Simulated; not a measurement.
# TeBi2HoO4, r2SCAN: a self-consistent calculation at fixed positions

Program: an electronic-structure code (development build), plane waves with its own PAW datasets. The cell is a known structure type with other elements put in, then strained and with its atoms displaced. It was generated, and needn't be a real material.

## Input

Lengths are in Å, energies in eV and positions fractional. Keys for the starting density, mixing and convergence are left out.

```yaml
crystal:
  lattice:
    - [3.931197, 0.017921, 0.036639]
    - [0.017921, 3.880879, -0.008038]
    - [0.089862, -0.019714, 9.457814]
  atoms:
    - { symbol: Te, position: [0.971215, 0.00537, 0.502633] }
    - { symbol: Bi, position: [0.500007, 0.497967, 0.749242] }
    - { symbol: Bi, position: [0.514272, 0.484961, 0.264089] }
    - { symbol: Ho, position: [0.994031, 0.98332, 0.002628] }
    - { symbol: O, position: [0.47987, 0.009451, 0.868064] }
    - { symbol: O, position: [0.000639, 0.512666, 0.856382] }
    - { symbol: O, position: [0.484586, 0.996288, 0.141904] }
    - { symbol: O, position: [0.995059, 0.459699, 0.136405] }
kpoints:
  mp_grid: { grid: [5, 5, 2], shift: [0.0, 0.5, 0.0] }
magnetization:
  spin_polarized: false
scf:
  occupations: { method: fermi_dirac, width: 0.0283 }
  lower_state_search: standard
hamiltonian:
  pseudopotentials: { kind: paw }
  xc: r2scan
basis:
  ecutwfc: 500
```

## Result

- Free energy: -45422.9028 eV per cell, -5677.8628 eV per atom (its zero depends on the PAW datasets)
- Energy extrapolated to zero smearing: -45422.8710 eV per cell
- Valence electrons: 91
- k-points at the start of the run: 26
- Spin: not polarised

Electrons near each atom are the smooth valence density's integral over a sphere (radii in Å: Te 1.40, Bi 1.40, Ho 1.40, O 0.95). The spheres may overlap, only waves up to 11 Å⁻¹ are summed, and the values aren't ionic charges.

| Atom | Electrons |
|---|---|
| Te 1 | 14.02 |
| Bi 2 | 12.74 |
| Bi 3 | 12.66 |
| Ho 4 | 18.94 |
| O 5 | 5.72 |
| O 6 | 5.73 |
| O 7 | 5.70 |
| O 8 | 5.70 |

Long-wave Fourier components of the smooth valence density, as its integral over the cell times exp(-iG·r), in electrons:

| h k l | d, Å | Re | Im |
|---|---|---|---|
| 0 0 1 | 9.457 | 18.6 | -0.10 |
| 0 0 2 | 4.728 | 3.98 | 0.85 |
| 1 0 0 | 3.930 | 7.43 | 2.52 |
| 0 1 0 | 3.881 | 7.65 | -0.85 |
| 1 0 1 | 3.654 | 6.30 | -1.90 |
| 1 0 -1 | 3.606 | 4.28 | -2.32 |
| 0 1 -1 | 3.596 | 7.03 | 1.93 |
| 0 1 1 | 3.585 | 3.69 | 0.69 |
| 0 0 3 | 3.152 | -9.46 | -0.35 |
| 1 0 2 | 3.051 | 38.6 | -0.54 |
| 0 1 -2 | 3.006 | 39.6 | 3.99 |
| 1 0 -2 | 2.995 | 37.5 | 3.82 |
| 0 1 2 | 2.994 | 37.6 | -0.03 |
| 1 1 0 | 2.774 | 18.6 | 1.55 |

This state isn't known to be the ground state.
